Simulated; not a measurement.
# O8Te2S2, r2SCAN: a self-consistent calculation at fixed positions

Program: an electronic-structure code (development build), plane waves with its own PAW datasets. The cell is a known structure type with other elements put in, at an estimated volume, with no exact symmetry. It was generated, and needn't be a real material.

## Input

Lengths are in Å, energies in eV and positions fractional. Keys for the starting density, mixing and convergence are left out.

```yaml
crystal:
  lattice:
    - [4.264034, 0.0, 0.0]
    - [-0.081287, 6.559025, 0.0]
    - [-2.087017, -3.284422, 6.092341]
  atoms:
    - { symbol: O, position: [0.358, 0.786, 0.207] }
    - { symbol: Te, position: [0.3593, 0.113, 0.2257] }
    - { symbol: O, position: [0.832, 0.251, 0.494] }
    - { symbol: O, position: [0.695, 0.057, 0.1] }
    - { symbol: O, position: [0.353, 0.422, 0.22] }
    - { symbol: O, position: [0.84, 0.758, 0.508] }
    - { symbol: S, position: [0.8841, 0.373, 0.7582] }
    - { symbol: Te, position: [0.6364, 0.8902, 0.7798] }
    - { symbol: O, position: [0.098, 0.958, 0.906] }
    - { symbol: O, position: [0.644, 0.578, 0.787] }
    - { symbol: O, position: [0.626, 0.195, 0.769] }
    - { symbol: S, position: [0.6283, 0.6174, 0.2464] }
kpoints:
  mp_grid: { grid: [5, 3, 3], shift: [0.5, 0.5, 0.0] }
magnetization:
  spin_polarized: false
scf:
  occupations: { method: fermi_dirac }
  lower_state_search: "off"
hamiltonian:
  pseudopotentials: { kind: paw }
  xc: r2scan
basis:
  ecutwfc: 500
```

## Result

- Free energy: -20340.5193 eV per cell, -1695.0433 eV per atom (its zero depends on the PAW datasets)
- Energy extrapolated to zero smearing: -20340.5193 eV per cell
- Valence electrons: 92
- k-points at the start of the run: 23
- Spin: not polarised

Electrons near each atom are the smooth valence density's integral over a sphere (radii in Å: O 0.95, Te 1.40, S 1.32). The spheres may overlap, only waves up to 11 Å⁻¹ are summed, and the values aren't ionic charges.

| Atom | Electrons |
|---|---|
| O 1 | 5.79 |
| Te 2 | 14.48 |
| O 3 | 5.77 |
| O 4 | 5.88 |
| O 5 | 5.83 |
| O 6 | 5.77 |
| S 7 | 6.66 |
| Te 8 | 14.49 |
| O 9 | 5.88 |
| O 10 | 5.78 |
| O 11 | 5.83 |
| S 12 | 6.77 |

Long-wave Fourier components of the smooth valence density, as its integral over the cell times exp(-iG·r), in electrons:

| h k l | d, Å | Re | Im |
|---|---|---|---|
| 0 0 1 | 6.092 | 7.39 | -0.09 |
| 0 1 -1 | 5.777 | 17.8 | -0.20 |
| 0 1 0 | 5.774 | 17.8 | -0.69 |
| 1 0 0 | 4.025 | -19.5 | 14.5 |
| 1 0 -1 | 4.024 | 19.3 | -14.7 |
| 1 -1 0 | 3.595 | 0.01 | 0.10 |
| 1 1 -1 | 3.555 | 0.10 | 0.03 |
| 0 1 -2 | 3.454 | 2.15 | 0.85 |
| 0 1 1 | 3.452 | 1.76 | 1.40 |
| 0 2 -1 | 3.280 | 30.8 | -1.25 |
| 1 -1 1 | 3.098 | -7.26 | -1.27 |
| 1 -1 -1 | 3.095 | 7.49 | 2.23 |
| 1 1 0 | 3.071 | -7.84 | -1.06 |
| 1 1 -2 | 3.070 | 7.65 | 1.97 |

This state isn't known to be the ground state.
